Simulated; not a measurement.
# Co2F4, PBE +U: a self-consistent calculation at fixed positions

Program: an electronic-structure code (development build), plane waves with its own PAW datasets. The cell is a known structure type with other elements put in, at an estimated volume. It was generated, and needn't be a real material.

## Input

Lengths are in Å, energies in eV and positions fractional. Keys for the starting density, mixing and convergence are left out.

```yaml
crystal:
  lattice:
    - [4.88229646, 0.0, 0.0]
    - [0.0, 4.88229646, 0.0]
    - [0.0, 0.0, 3.20938577]
  atoms:
    - { symbol: Co, position: [0.0, 0.0, 0.0], spin: 3.0 }
    - { symbol: Co, position: [0.5, 0.5, 0.5], spin: 3.0 }
    - { symbol: F, position: [0.304, 0.304, 0.0] }
    - { symbol: F, position: [0.696, 0.696, 0.0] }
    - { symbol: F, position: [0.804, 0.196, 0.5] }
    - { symbol: F, position: [0.196, 0.804, 0.5] }
kpoints:
  mp_grid: { grid: [4, 4, 6], shift: [0.0, 0.0, 0.0] }
magnetization:
  spin_polarized: true
scf:
  occupations: { method: fermi_dirac }
  lower_state_search: full
hamiltonian:
  pseudopotentials: { kind: paw }
  xc: pbe
  hubbard:
    projectors: all-electron-ortho-atomic
    sites: [{ species: Co, l: d, u_eff: 2.09 }]
basis:
  ecutwfc: 420
```

## Result

- Free energy: -13484.3722 eV per cell, -2247.3954 eV per atom (its zero depends on the PAW datasets)
- Energy extrapolated to zero smearing: -13484.3722 eV per cell
- Valence electrons: 62
- k-points at the start of the run: 52 (the crystal's symmetry wasn't imposed)
- Spin: collinear
- Total spin moment of the cell: about 0.0 μB

Electrons near each atom are the smooth valence density's integral over a sphere (radii in Å: Co 1.39, F 0.96). The spheres may overlap, only waves up to 11 Å⁻¹ are summed, and the values aren't ionic charges. The spin moments are the program's own, from other spheres that don't overlap.

| Atom | Electrons | Spin moment, μB |
|---|---|---|
| Co 1 | 16.13 | -2.62 |
| Co 2 | 16.13 | 2.62 |
| F 3 | 6.72 | 0.03 |
| F 4 | 6.72 | 0.03 |
| F 5 | 6.72 | -0.03 |
| F 6 | 6.72 | -0.03 |

Long-wave Fourier components of the smooth valence density, as its integral over the cell times exp(-iG·r), in electrons:

| h k l | d, Å | Re | Im |
|---|---|---|---|
| 1 1 0 | 3.452 | 28.9 | 0.00 |
| 1 -1 0 | 3.452 | 28.9 | 0.00 |
| 0 1 1 | 2.682 | 16.5 | 0.00 |
| 0 1 -1 | 2.682 | 16.5 | 0.00 |
| 1 0 1 | 2.682 | 16.5 | 0.00 |
| 1 0 -1 | 2.682 | 16.5 | 0.00 |
| 0 2 0 | 2.441 | 7.32 | 0.00 |
| 2 0 0 | 2.441 | 7.32 | 0.00 |
| 1 1 1 | 2.351 | -16.5 | 0.00 |
| 1 1 -1 | 2.351 | -16.5 | 0.00 |
| 1 -1 1 | 2.351 | 16.5 | 0.00 |
| 1 -1 -1 | 2.351 | 16.5 | 0.00 |
| 1 2 0 | 2.183 | 10.3 | 0.00 |
| 1 -2 0 | 2.183 | -10.3 | 0.00 |

This state isn't known to be the ground state.
